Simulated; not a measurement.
# P4Ti2, r2SCAN: a self-consistent calculation at fixed positions

Program: an electronic-structure code (development build), plane waves with its own PAW datasets. The cell is a known structure type with other elements put in, at an estimated volume. It was generated, and needn't be a real material.

## Input

Lengths are in Å, energies in eV and positions fractional. Keys for the starting density, mixing and convergence are left out.

```yaml
crystal:
  lattice:
    - [-2.983382, 2.983382, 2.606204]
    - [2.983382, -2.983382, 2.606204]
    - [2.983382, 2.983382, -2.606204]
  atoms:
    - { symbol: P, position: [0.65156, 0.15156, 0.80312] }
    - { symbol: P, position: [0.15156, 0.34844, 0.5] }
    - { symbol: P, position: [0.34844, 0.84844, 0.19688] }
    - { symbol: P, position: [0.84844, 0.65156, 0.5] }
    - { symbol: Ti, position: [0.25, 0.25, 0.0] }
    - { symbol: Ti, position: [0.75, 0.75, 0.0] }
kpoints:
  mp_grid: { grid: [5, 5, 4], shift: [0.5, 0.5, 0.0] }
magnetization:
  spin_polarized: false
scf:
  occupations: { method: fermi_dirac, width: 0.0182 }
  lower_state_search: "off"
hamiltonian:
  pseudopotentials: { kind: paw }
  xc: r2scan
basis:
  ecutwfc: 500
```

## Result

- Free energy: -8049.0269 eV per cell, -1341.5045 eV per atom (its zero depends on the PAW datasets)
- Energy extrapolated to zero smearing: -8049.0265 eV per cell
- Valence electrons: 44
- k-points at the start of the run: 33
- Spin: not polarised

Electrons near each atom are the smooth valence density's integral over a sphere (radii in Å: P 1.39, Ti 1.40). The spheres may overlap, only waves up to 11 Å⁻¹ are summed, and the values aren't ionic charges.

| Atom | Electrons |
|---|---|
| P 1 | 4.48 |
| P 2 | 4.48 |
| P 3 | 4.48 |
| P 4 | 4.48 |
| Ti 5 | 11.19 |
| Ti 6 | 11.19 |

Long-wave Fourier components of the smooth valence density, as the integral over the cell of the density times exp(-iG·r), in electrons:

| h k l | d, Å | Re | Im |
|---|---|---|---|
| 0 0 1 | 4.219 | 14.2 | 0.00 |
| 1 -1 0 | 4.219 | 14.2 | 0.00 |
| 1 -1 1 | 2.983 | 12.3 | 0.00 |
| 1 -1 -1 | 2.983 | 12.3 | 0.00 |
| 1 1 -1 | 2.606 | -7.97 | 0.00 |
| 2 -1 -1 | 2.375 | -2.68 | 0.00 |
| 0 1 1 | 2.375 | 2.68 | 0.00 |
| 0 1 -2 | 2.375 | -2.68 | 0.00 |
| 1 0 1 | 2.375 | -2.68 | 0.00 |
| 1 0 -2 | 2.375 | 2.68 | 0.00 |
| 1 -2 0 | 2.375 | -2.68 | 0.00 |
| 1 -2 1 | 2.375 | 2.68 | 0.00 |
| 2 -1 0 | 2.375 | 2.68 | 0.00 |
| 0 2 -1 | 2.217 | -11.6 | 0.00 |

This state isn't known to be the ground state.
